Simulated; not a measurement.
# Hg2La2Cs2Se6, PBE: a self-consistent calculation at fixed positions

Program: an electronic-structure code (development build), plane waves with its own PAW datasets. The cell is strained, with displaced atoms. It was generated, and needn't be a real material.

## Input

Lengths are in Å, energies in eV and positions fractional. Keys for the starting density, mixing and convergence are left out.

```yaml
crystal:
  lattice:
    - [4.370597, 0.026193, -0.040277]
    - [2.138488, -7.655032, -0.031597]
    - [0.104397, -0.016619, -11.200277]
  atoms:
    - { symbol: Hg, position: [0.453294, 0.091796, 0.753221] }
    - { symbol: Hg, position: [0.531462, 0.908068, 0.253195] }
    - { symbol: La, position: [0.010753, 0.994898, 0.000506] }
    - { symbol: La, position: [0.000512, 0.000916, 0.506914] }
    - { symbol: Cs, position: [0.722812, 0.509094, 0.753674] }
    - { symbol: Cs, position: [0.259869, 0.480855, 0.250278] }
    - { symbol: Se, position: [0.374986, 0.244766, 0.949737] }
    - { symbol: Se, position: [0.635056, 0.739863, 0.451733] }
    - { symbol: Se, position: [0.617302, 0.744921, 0.056167] }
    - { symbol: Se, position: [0.376768, 0.254677, 0.553264] }
    - { symbol: Se, position: [0.07766, 0.87826, 0.752842] }
    - { symbol: Se, position: [0.938363, 0.128397, 0.250218] }
kpoints:
  mp_grid: { grid: [4, 3, 2], shift: [0.5, 0.0, 0.0] }
magnetization:
  spin_polarized: false
scf:
  occupations: { method: fermi_dirac }
  lower_state_search: "off"
hamiltonian:
  pseudopotentials: { kind: paw }
  xc: pbe
basis:
  ecutwfc: 420
```

## Result

- Free energy: -84298.2110 eV per cell, -7024.8509 eV per atom (its zero depends on the PAW datasets)
- Energy extrapolated to zero smearing: -84298.2110 eV per cell
- Valence electrons: 176
- k-points at the start of the run: 12
- Spin: not polarised

Electrons near each atom are the smooth valence density's integral over a sphere (radii in Å: Hg 1.40, La 1.40, Cs 1.40, Se 1.40). The spheres may overlap, only waves up to 11 Å⁻¹ are summed, and the values aren't ionic charges.

| Atom | Electrons |
|---|---|
| Hg 1 | 18.73 |
| Hg 2 | 18.69 |
| La 3 | 8.23 |
| La 4 | 8.20 |
| Cs 5 | 6.71 |
| Cs 6 | 6.71 |
| Se 7 | 15.12 |
| Se 8 | 15.06 |
| Se 9 | 15.10 |
| Se 10 | 15.09 |
| Se 11 | 15.13 |
| Se 12 | 15.07 |

Long-wave Fourier components of the smooth valence density, as its integral over the cell times exp(-iG·r), in electrons:

| h k l | d, Å | Re | Im |
|---|---|---|---|
| 0 0 1 | 11.199 | 0.28 | 0.29 |
| 0 1 0 | 7.668 | 54.2 | -0.67 |
| 0 1 1 | 6.336 | 17.6 | 1.01 |
| 0 1 -1 | 6.317 | -14.9 | -1.36 |
| 0 0 2 | 5.599 | -14.4 | -0.04 |
| 0 1 2 | 4.529 | -22.3 | 1.64 |
| 0 1 -2 | 4.515 | -23.0 | -0.07 |
| 1 0 0 | 4.216 | -31.9 | -2.92 |
| 1 1 0 | 4.189 | -28.0 | -4.08 |
| 1 0 1 | 3.968 | 19.8 | -2.25 |
| 1 1 1 | 3.948 | -20.6 | -0.09 |
| 1 0 -1 | 3.924 | -21.0 | -1.28 |
| 1 1 -1 | 3.900 | 21.3 | -2.06 |
| 0 2 0 | 3.834 | -18.0 | -1.62 |

This state isn't known to be the ground state.
